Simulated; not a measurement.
# Ru12C4, PBE: a self-consistent calculation at fixed positions

Program: an electronic-structure code (development build), plane waves with its own PAW datasets. The cell is a known structure type with other elements put in, then strained and with its atoms displaced. It was generated, and needn't be a real material.

## Input

Lengths are in Å, energies in eV and positions fractional. Keys for the starting density, mixing and convergence are left out.

```yaml
crystal:
  lattice:
    - [5.797101, 0.023401, 0.011721]
    - [0.029653, 7.363439, 0.020835]
    - [0.009858, 0.013828, 4.857109]
  atoms:
    - { symbol: Ru, position: [0.189466, 0.066051, 0.098488] }
    - { symbol: Ru, position: [0.268794, 0.954193, 0.620384] }
    - { symbol: Ru, position: [0.641386, 0.448024, 0.328096] }
    - { symbol: Ru, position: [0.871745, 0.548258, 0.827885] }
    - { symbol: Ru, position: [0.817584, 0.956688, 0.786158] }
    - { symbol: Ru, position: [0.689474, 0.096995, 0.291268] }
    - { symbol: Ru, position: [0.331562, 0.5751, 0.60639] }
    - { symbol: Ru, position: [0.215189, 0.436679, 0.170373] }
    - { symbol: Ru, position: [0.998651, 0.2568, 0.707976] }
    - { symbol: Ru, position: [0.503742, 0.72037, 0.131186] }
    - { symbol: Ru, position: [0.560597, 0.24832, 0.801698] }
    - { symbol: Ru, position: [0.041927, 0.730169, 0.345495] }
    - { symbol: C, position: [0.291355, 0.252755, 0.438602] }
    - { symbol: C, position: [0.077222, 0.723111, 0.957701] }
    - { symbol: C, position: [0.894676, 0.256611, 0.036546] }
    - { symbol: C, position: [0.619591, 0.752491, 0.525198] }
kpoints:
  mp_grid: { grid: [3, 3, 4], shift: [0.0, 0.0, 0.5] }
magnetization:
  spin_polarized: false
scf:
  occupations: { method: fermi_dirac }
  lower_state_search: "off"
hamiltonian:
  pseudopotentials: { kind: paw }
  xc: pbe
basis:
  ecutwfc: 420
```

## Result

- Free energy: -71534.5961 eV per cell, -4470.9123 eV per atom (its zero depends on the PAW datasets)
- Energy extrapolated to zero smearing: -71534.3025 eV per cell
- Valence electrons: 208
- k-points at the start of the run: 18
- Spin: not polarised

Electrons near each atom are the smooth valence density's integral over a sphere (radii in Å: Ru 1.40, C 1.06). The spheres may overlap, only waves up to 11 Å⁻¹ are summed, and the values aren't ionic charges.

| Atom | Electrons |
|---|---|
| Ru 1 | 15.24 |
| Ru 2 | 15.17 |
| Ru 3 | 15.39 |
| Ru 4 | 15.60 |
| Ru 5 | 15.20 |
| Ru 6 | 15.13 |
| Ru 7 | 15.52 |
| Ru 8 | 15.62 |
| Ru 9 | 16.15 |
| Ru 10 | 15.28 |
| Ru 11 | 15.22 |
| Ru 12 | 15.56 |
| C 13 | 3.81 |
| C 14 | 3.95 |
| C 15 | 4.28 |
| C 16 | 3.59 |

Long-wave Fourier components of the smooth valence density, as its integral over the cell times exp(-iG·r), in electrons:

| h k l | d, Å | Re | Im |
|---|---|---|---|
| 0 1 0 | 7.363 | -6.54 | -5.92 |
| 1 0 0 | 5.797 | 3.97 | -4.43 |
| 0 0 1 | 4.857 | -0.91 | 2.10 |
| 1 1 0 | 4.573 | 15.0 | 2.47 |
| 1 -1 0 | 4.537 | -3.30 | 1.12 |
| 0 1 1 | 4.065 | 12.2 | 2.09 |
| 0 1 -1 | 4.044 | -6.87 | -15.3 |
| 1 0 1 | 3.730 | -2.30 | 19.0 |
| 1 0 -1 | 3.716 | 14.3 | -7.67 |
| 0 2 0 | 3.682 | 8.70 | -14.3 |
| 1 1 1 | 3.341 | -6.92 | -10.4 |
| 1 1 -1 | 3.318 | -18.0 | -3.82 |
| 1 -1 -1 | 3.316 | 3.81 | 7.78 |
| 1 -1 1 | 3.315 | 6.51 | -0.74 |

This state isn't known to be the ground state.
